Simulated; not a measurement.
# MgPtLiK, a composed functional: a self-consistent calculation at fixed positions

Program: an electronic-structure code (development build), plane waves with its own PAW datasets. The cell is a known structure type with other elements put in, then strained and with its atoms displaced. It was generated, and needn't be a real material.

## Input

Lengths are in Å, energies in eV and positions fractional. Keys for the starting density, mixing and convergence are left out.

```yaml
crystal:
  lattice:
    - [-0.072613, 3.441097, 3.426403]
    - [3.325517, -0.007421, 3.36121]
    - [3.367363, 3.417751, -0.049267]
  atoms:
    - { symbol: Mg, position: [0.507486, 0.506174, 0.485847] }
    - { symbol: Pt, position: [0.251816, 0.250106, 0.261411] }
    - { symbol: Li, position: [0.761491, 0.742573, 0.782824] }
    - { symbol: K, position: [0.987003, 0.980684, 0.015835] }
kpoints:
  mp_grid: { grid: [5, 5, 5], shift: [0.0, 0.5, 0.0] }
magnetization:
  spin_polarized: false
scf:
  occupations: { method: fermi_dirac }
  lower_state_search: "off"
hamiltonian:
  pseudopotentials: { kind: paw }
  xc: { exchange: r2scan, correlation: pbesol }
basis:
  ecutwfc: 500
```

## Result

- Free energy: -16229.6874 eV per cell, -4057.4219 eV per atom (its zero depends on the PAW datasets)
- Energy extrapolated to zero smearing: -16229.6649 eV per cell
- Valence electrons: 40
- k-points at the start of the run: 63
- Spin: not polarised

Electrons near each atom are the smooth valence density's integral over a sphere (radii in Å: Mg 1.40, Pt 1.40, Li 1.40, K 1.40). The spheres may overlap, only waves up to 11 Å⁻¹ are summed, and the values aren't ionic charges.

| Atom | Electrons |
|---|---|
| Mg 1 | 8.92 |
| Pt 2 | 16.96 |
| Li 3 | 2.52 |
| K 4 | 8.07 |

Long-wave Fourier components of the smooth valence density, as its integral over the cell times exp(-iG·r), in electrons:

| h k l | d, Å | Re | Im |
|---|---|---|---|
| 1 0 0 | 4.001 | -1.73 | -10.6 |
| 0 0 1 | 3.965 | -2.25 | -12.8 |
| 0 1 0 | 3.900 | -1.87 | -10.3 |
| 1 1 1 | 3.888 | -1.12 | 11.9 |
| 1 0 1 | 3.433 | -0.95 | 1.77 |
| 1 1 0 | 3.417 | -1.17 | 0.66 |
| 0 1 1 | 3.381 | -0.95 | 1.69 |
| 1 0 -1 | 2.445 | 20.6 | 0.60 |
| 2 1 1 | 2.427 | 20.4 | -0.83 |
| 1 -1 0 | 2.420 | 20.5 | -0.49 |
| 0 1 -1 | 2.417 | 20.3 | 1.06 |
| 1 1 2 | 2.398 | 20.1 | -1.38 |
| 1 2 1 | 2.364 | 19.9 | -0.34 |
| 2 1 0 | 2.083 | -2.75 | 6.99 |

This state isn't known to be the ground state.
